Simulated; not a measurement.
# YbNi2Si2, r2SCAN with spin-orbit coupling: a self-consistent calculation at fixed positions

Program: an electronic-structure code (development build), plane waves with its own PAW datasets. The cell is a known structure type with other elements put in, at an estimated volume. It was generated, and needn't be a real material.

## Input

Lengths are in Å, energies in eV and positions fractional. Keys for the starting density, mixing and convergence are left out.

```yaml
crystal:
  lattice:
    - [0.0, 3.973247, 0.0]
    - [3.973247, 0.0, 0.0]
    - [1.986623, 1.986623, -4.832743]
  atoms:
    - { symbol: Yb, position: [0.0, 0.0, 0.0] }
    - { symbol: Ni, position: [0.75, 0.25, 0.5] }
    - { symbol: Ni, position: [0.25, 0.75, 0.5] }
    - { symbol: Si, position: [0.375, 0.375, 0.25] }
    - { symbol: Si, position: [0.625, 0.625, 0.75] }
kpoints:
  mp_grid: { grid: [5, 5, 4], shift: [0.5, 0.5, 0.0] }
magnetization:
  noncollinear: true
  spin_orbit: true
scf:
  occupations: { method: fermi_dirac }
hamiltonian:
  pseudopotentials: { kind: paw_fr }
  xc: r2scan
basis:
  ecutwfc: 500
```

## Result

- Free energy: -26751.1703 eV per cell, -5350.2341 eV per atom (its zero depends on the PAW datasets)
- Energy extrapolated to zero smearing: -26751.0506 eV per cell
- Valence electrons: 68
- k-points at the start of the run: 33
- Spin: spinor wavefunctions, with every site's spin moment under 0.01 μB

Electrons near each atom are the smooth valence density's integral over a sphere (radii in Å: Yb 1.40, Ni 1.38, Si 1.40). The spheres may overlap, only waves up to 11 Å⁻¹ are summed, and the values aren't ionic charges.

| Atom | Electrons |
|---|---|
| Yb 1 | 22.03 |
| Ni 2 | 17.93 |
| Ni 3 | 17.93 |
| Si 4 | 3.70 |
| Si 5 | 3.70 |

Long-wave Fourier components of the smooth valence density, as its integral over the cell times exp(-iG·r), in electrons:

| h k l | d, Å | Re | Im |
|---|---|---|---|
| 0 0 1 | 4.833 | -11.9 | 0.00 |
| 0 1 0 | 3.675 | 15.8 | 0.00 |
| 0 1 1 | 3.675 | 15.8 | 0.00 |
| 1 0 0 | 3.675 | 15.8 | 0.00 |
| 1 0 1 | 3.675 | 15.8 | 0.00 |
| 1 -1 0 | 2.809 | -8.96 | 0.00 |
| 1 1 1 | 2.809 | -8.96 | 0.00 |
| 0 1 2 | 2.502 | 15.3 | 0.00 |
| 0 1 -1 | 2.502 | 15.2 | 0.00 |
| 1 0 2 | 2.502 | 15.3 | 0.00 |
| 1 0 -1 | 2.502 | 15.2 | 0.00 |
| 1 1 0 | 2.429 | 38.4 | 0.00 |
| 1 1 2 | 2.429 | 38.4 | 0.00 |
| 1 -1 1 | 2.429 | 38.4 | 0.00 |

This state isn't known to be the ground state.
